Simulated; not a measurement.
# O4Ta4N4, PBE: a self-consistent calculation at fixed positions

Program: an electronic-structure code (development build), plane waves with its own PAW datasets. The cell is disordered. It was generated, and needn't be a real material.

## Input

Lengths are in Å, energies in eV and positions fractional. Keys for the starting density, mixing and convergence are left out.

```yaml
crystal:
  lattice:
    - [6.057295, 0.272658, 0.980787]
    - [-1.865991, 4.450925, -0.222062]
    - [0.91843, -0.685649, 5.3887]
  atoms:
    - { symbol: O, position: [0.918325, 0.769701, 0.692061] }
    - { symbol: O, position: [0.978895, 0.759065, 0.24735] }
    - { symbol: O, position: [0.183726, 0.037296, 0.686307] }
    - { symbol: O, position: [0.084259, 0.606714, 0.416683] }
    - { symbol: Ta, position: [0.412056, 0.902504, 0.091333] }
    - { symbol: Ta, position: [0.799573, 0.250924, 0.685605] }
    - { symbol: Ta, position: [0.969755, 0.181704, 0.110166] }
    - { symbol: Ta, position: [0.575298, 0.608723, 0.521126] }
    - { symbol: "N", position: [0.822272, 0.658969, 0.016138] }
    - { symbol: "N", position: [0.165609, 0.637819, 0.803467] }
    - { symbol: "N", position: [0.155388, 0.14139, 0.421294] }
    - { symbol: "N", position: [0.319936, 0.443723, 0.246251] }
kpoints:
  mp_grid: { grid: [3, 4, 4], shift: [0.5, 0.5, 0.0] }
magnetization:
  spin_polarized: false
scf:
  occupations: { method: fermi_dirac }
  lower_state_search: "off"
hamiltonian:
  pseudopotentials: { kind: paw }
  xc: pbe
basis:
  ecutwfc: 420
```

## Result

- Free energy: -43509.2239 eV per cell, -3625.7687 eV per atom (its zero depends on the PAW datasets)
- Energy extrapolated to zero smearing: -43509.0962 eV per cell
- Valence electrons: 96
- k-points at the start of the run: 24
- Spin: not polarised

Electrons near each atom are the smooth valence density's integral over a sphere (radii in Å: O 0.95, Ta 1.40, N 1.02). The spheres may overlap, only waves up to 11 Å⁻¹ are summed, and the values aren't ionic charges.

| Atom | Electrons |
|---|---|
| O 1 | 5.57 |
| O 2 | 5.61 |
| O 3 | 5.47 |
| O 4 | 5.60 |
| Ta 5 | 10.81 |
| Ta 6 | 11.04 |
| Ta 7 | 10.92 |
| Ta 8 | 10.85 |
| N 9 | 4.60 |
| N 10 | 4.52 |
| N 11 | 4.71 |
| N 12 | 4.72 |

Long-wave Fourier components of the smooth valence density, as its integral over the cell times exp(-iG·r), in electrons:

| h k l | d, Å | Re | Im |
|---|---|---|---|
| 1 0 0 | 5.562 | 16.9 | -0.68 |
| 0 0 1 | 5.185 | -4.25 | -1.88 |
| 0 1 0 | 4.493 | -0.06 | 7.72 |
| 1 0 1 | 4.406 | -8.59 | -0.47 |
| 1 -1 0 | 4.155 | 0.31 | -0.35 |
| 1 -1 1 | 3.891 | -4.36 | 0.10 |
| 0 1 -1 | 3.635 | 7.95 | -1.01 |
| 1 0 -1 | 3.380 | 8.86 | -1.66 |
| 0 1 1 | 3.198 | 10.7 | 0.08 |
| 1 1 0 | 3.074 | 4.68 | -8.39 |
| 2 -1 1 | 2.874 | 20.8 | 3.68 |
| 1 -1 -1 | 2.838 | -12.9 | 6.85 |
| 2 0 0 | 2.781 | 5.23 | 3.11 |
| 2 0 1 | 2.768 | 6.36 | 3.39 |

This state isn't known to be the ground state.
